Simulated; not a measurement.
# Pt3Tl3Br3, a composed functional +U: a self-consistent calculation at fixed positions

Program: an electronic-structure code (development build), plane waves with its own PAW datasets. The cell is a known structure type with other elements put in, then strained and with its atoms displaced. It was generated, and needn't be a real material.

## Input

Lengths are in Å, energies in eV and positions fractional. Keys for the starting density, mixing and convergence are left out.

```yaml
crystal:
  lattice:
    - [3.968185, 6.824226, 0.03034]
    - [-3.94877, 6.813017, 0.009525]
    - [0.010077, 0.011143, 3.799519]
  atoms:
    - { symbol: Pt, position: [0.991558, 0.015394, 0.538949] }
    - { symbol: Tl, position: [0.26253, 0.71259, 0.005944] }
    - { symbol: Tl, position: [0.776313, 0.002283, 0.097296] }
    - { symbol: Tl, position: [0.043246, 0.187023, 0.935883] }
    - { symbol: Pt, position: [0.337317, 0.28977, 0.003649] }
    - { symbol: Pt, position: [0.607126, 0.703326, 0.997572] }
    - { symbol: Br, position: [0.581402, 0.403727, 0.455161] }
    - { symbol: Br, position: [0.411931, 0.991599, 0.559532] }
    - { symbol: Br, position: [0.946832, 0.63198, 0.512218] }
kpoints:
  mp_grid: { grid: [3, 3, 5], shift: [0.0, 0.0, 0.0] }
magnetization:
  spin_polarized: false
scf:
  occupations: { method: fermi_dirac }
  lower_state_search: "off"
hamiltonian:
  pseudopotentials: { kind: paw }
  xc: { exchange: r2scan, correlation: pbesol }
  hubbard:
    projectors: all-electron-ortho-atomic
    sites: [{ species: Pt, l: d, u_eff: 4.81 }]
basis:
  ecutwfc: 500
```

## Result

- Free energy: -80459.1965 eV per cell, -8939.9107 eV per atom (its zero depends on the PAW datasets)
- Energy extrapolated to zero smearing: -80459.1548 eV per cell
- Valence electrons: 114
- k-points at the start of the run: 23
- Spin: not polarised

Electrons near each atom are the smooth valence density's integral over a sphere (radii in Å: Pt 1.40, Tl 1.40, Br 1.40). The spheres may overlap, only waves up to 11 Å⁻¹ are summed, and the values aren't ionic charges.

| Atom | Electrons |
|---|---|
| Pt 1 | 17.63 |
| Tl 2 | 11.28 |
| Tl 3 | 11.40 |
| Tl 4 | 11.66 |
| Pt 5 | 16.87 |
| Pt 6 | 16.91 |
| Br 7 | 6.06 |
| Br 8 | 6.14 |
| Br 9 | 6.06 |

Eigenvalues of the Hubbard occupation matrices (for one spin):

- Pt 1 5d: 0.90 0.94 0.96 0.96 0.97
- Pt 5 5d: 0.89 0.95 0.96 0.97 0.98
- Pt 6 5d: 0.88 0.95 0.96 0.98 0.98

Long-wave Fourier components of the smooth valence density, as its integral over the cell times exp(-iG·r), in electrons:

| h k l | d, Å | Re | Im |
|---|---|---|---|
| 1 0 0 | 6.855 | 2.28 | -4.27 |
| 0 1 0 | 6.838 | 17.4 | -0.04 |
| 1 1 0 | 6.819 | 9.17 | -2.48 |
| 1 -1 0 | 3.958 | 32.2 | 14.3 |
| 2 1 0 | 3.947 | 23.0 | 1.64 |
| 1 2 0 | 3.937 | 23.7 | 6.60 |
| 0 0 1 | 3.799 | 25.1 | 1.90 |
| 2 0 0 | 3.428 | 7.21 | 2.25 |
| 0 2 0 | 3.419 | -9.21 | -12.5 |
| 2 2 0 | 3.409 | 2.29 | -0.80 |
| 1 0 1 | 3.334 | -12.5 | -2.68 |
| 1 1 1 | 3.327 | -4.17 | -1.57 |
| 0 1 -1 | 3.324 | -11.0 | -0.45 |
| 0 1 1 | 3.319 | -6.95 | 2.66 |

This state isn't known to be the ground state.
